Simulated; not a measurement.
# B2Fe2Ho, a composed functional: a self-consistent calculation at fixed positions

Program: an electronic-structure code (development build), plane waves with its own PAW datasets. The cell is disordered. It was generated, and needn't be a real material.

## Input

Lengths are in Å, energies in eV and positions fractional. Keys for the starting density, mixing and convergence are left out.

```yaml
crystal:
  lattice:
    - [3.239443, -0.592472, 0.297534]
    - [-0.442861, 4.366462, 0.396022]
    - [-0.494201, 0.307756, 4.215917]
  atoms:
    - { symbol: B, position: [0.693348, 0.968824, 0.908885] }
    - { symbol: B, position: [0.382665, 0.156895, 0.645921] }
    - { symbol: Fe, position: [0.98136, 0.434708, 0.618793] }
    - { symbol: Fe, position: [0.894504, 0.916965, 0.364944] }
    - { symbol: Ho, position: [0.499867, 0.413481, 0.108108] }
kpoints:
  mp_grid: { grid: [6, 4, 4], shift: [0.0, 0.0, 0.5] }
magnetization:
  spin_polarized: false
scf:
  occupations: { method: fermi_dirac, width: 0.0162 }
  lower_state_search: standard
hamiltonian:
  pseudopotentials: { kind: paw }
  xc: { exchange: r2scan, correlation: pbe }
basis:
  ecutwfc: 500
```

## Result

- Free energy: -20605.9997 eV per cell, -4121.1999 eV per atom (its zero depends on the PAW datasets)
- Energy extrapolated to zero smearing: -20605.9923 eV per cell
- Valence electrons: 59
- k-points at the start of the run: 48
- Spin: not polarised

Electrons near each atom are the smooth valence density's integral over a sphere (radii in Å: B 1.15, Fe 1.40, Ho 1.40). The spheres may overlap, only waves up to 11 Å⁻¹ are summed, and the values aren't ionic charges.

| Atom | Electrons |
|---|---|
| B 1 | 2.98 |
| B 2 | 3.21 |
| Fe 3 | 16.34 |
| Fe 4 | 16.07 |
| Ho 5 | 19.46 |

Long-wave Fourier components of the smooth valence density, as its integral over the cell times exp(-iG·r), in electrons:

| h k l | d, Å | Re | Im |
|---|---|---|---|
| 0 0 1 | 4.192 | -5.40 | -8.55 |
| 0 1 0 | 4.185 | -11.5 | -8.49 |
| 0 1 1 | 3.248 | -3.44 | -11.2 |
| 1 0 0 | 3.186 | 5.31 | 9.12 |
| 1 -1 0 | 2.939 | 11.9 | -2.09 |
| 0 1 -1 | 2.740 | -10.3 | 1.32 |
| 1 0 1 | 2.547 | -18.0 | 3.65 |
| 1 -1 -1 | 2.541 | 12.7 | 14.3 |
| 1 0 -1 | 2.525 | -25.8 | -11.2 |
| 1 -1 1 | 2.291 | 3.38 | -25.1 |
| 1 1 0 | 2.262 | 3.37 | 10.2 |
| 0 0 2 | 2.096 | 1.82 | -9.67 |
| 0 2 0 | 2.092 | 15.0 | 22.5 |
| 1 1 1 | 2.077 | 21.7 | -11.2 |

This state isn't known to be the ground state.
